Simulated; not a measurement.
# Cd6Tb2, a composed functional: a self-consistent calculation at fixed positions

Program: an electronic-structure code (development build), plane waves with its own PAW datasets. The cell is a slab in vacuum. It was generated, and needn't be a real material.

## Input

Lengths are in Å, energies in eV and positions fractional. Keys for the starting density, mixing and convergence are left out.

```yaml
crystal:
  lattice:
    - [6.663258, 0.0, 0.0]
    - [-2.838044, 6.028728, 0.0]
    - [0.0, 0.0, 16.359523]
  atoms:
    - { symbol: Cd, position: [0.316194, 0.146257, 0.222625] }
    - { symbol: Cd, position: [0.704056, 0.879302, 0.075177] }
    - { symbol: Cd, position: [0.124037, 0.305534, 0.072573] }
    - { symbol: Cd, position: [0.859417, 0.685473, 0.224018] }
    - { symbol: Cd, position: [0.815433, 0.178219, 0.230596] }
    - { symbol: Cd, position: [0.187603, 0.839411, 0.083049] }
    - { symbol: Tb, position: [0.355968, 0.620057, 0.231985] }
    - { symbol: Tb, position: [0.635929, 0.372519, 0.078816] }
kpoints:
  mp_grid: { grid: [3, 3, 1], shift: [0.5, 0.5, 0.0] }
magnetization:
  spin_polarized: false
scf:
  occupations: { method: fermi_dirac }
  lower_state_search: "off"
hamiltonian:
  pseudopotentials: { kind: paw }
  xc:
    exchange: { pbe: { weight: 1.0, kappa: 1.187, mu: 0.1408 } }
    correlation: pbesol
basis:
  ecutwfc: 420
```

## Result

- Free energy: -68920.5967 eV per cell, -8615.0746 eV per atom (its zero depends on the PAW datasets)
- Energy extrapolated to zero smearing: -68919.6662 eV per cell
- Valence electrons: 158
- k-points at the start of the run: 5
- Spin: not polarised

Electrons near each atom are the smooth valence density's integral over a sphere (radii in Å: Cd 1.40, Tb 1.40). The spheres may overlap, only waves up to 11 Å⁻¹ are summed, and the values aren't ionic charges.

| Atom | Electrons |
|---|---|
| Cd 1 | 18.74 |
| Cd 2 | 18.70 |
| Cd 3 | 18.70 |
| Cd 4 | 18.72 |
| Cd 5 | 18.65 |
| Cd 6 | 18.68 |
| Tb 7 | 16.81 |
| Tb 8 | 16.83 |

Long-wave Fourier components of the smooth valence density, as its integral over the cell times exp(-iG·r), in electrons:

| h k l | d, Å | Re | Im |
|---|---|---|---|
| 0 0 1 | 16.360 | 79.7 | -113 |
| 0 0 2 | 8.180 | -29.3 | -82.0 |
| 0 1 0 | 6.029 | 4.88 | -3.82 |
| 1 0 0 | 6.029 | 5.07 | 1.39 |
| 0 1 1 | 5.657 | 2.04 | -3.83 |
| 0 1 -1 | 5.657 | 7.24 | 0.68 |
| 1 0 1 | 5.657 | 4.75 | -2.51 |
| 1 0 -1 | 5.657 | 2.67 | 3.06 |
| 1 -1 0 | 5.626 | 7.59 | -0.37 |
| 0 0 3 | 5.453 | -21.1 | -5.84 |
| 1 -1 1 | 5.320 | 2.58 | -4.30 |
| 1 -1 -1 | 5.320 | 7.10 | 5.14 |
| 0 1 2 | 4.853 | 2.03 | -3.72 |
| 0 1 -2 | 4.853 | 3.52 | 5.72 |

This state isn't known to be the ground state.
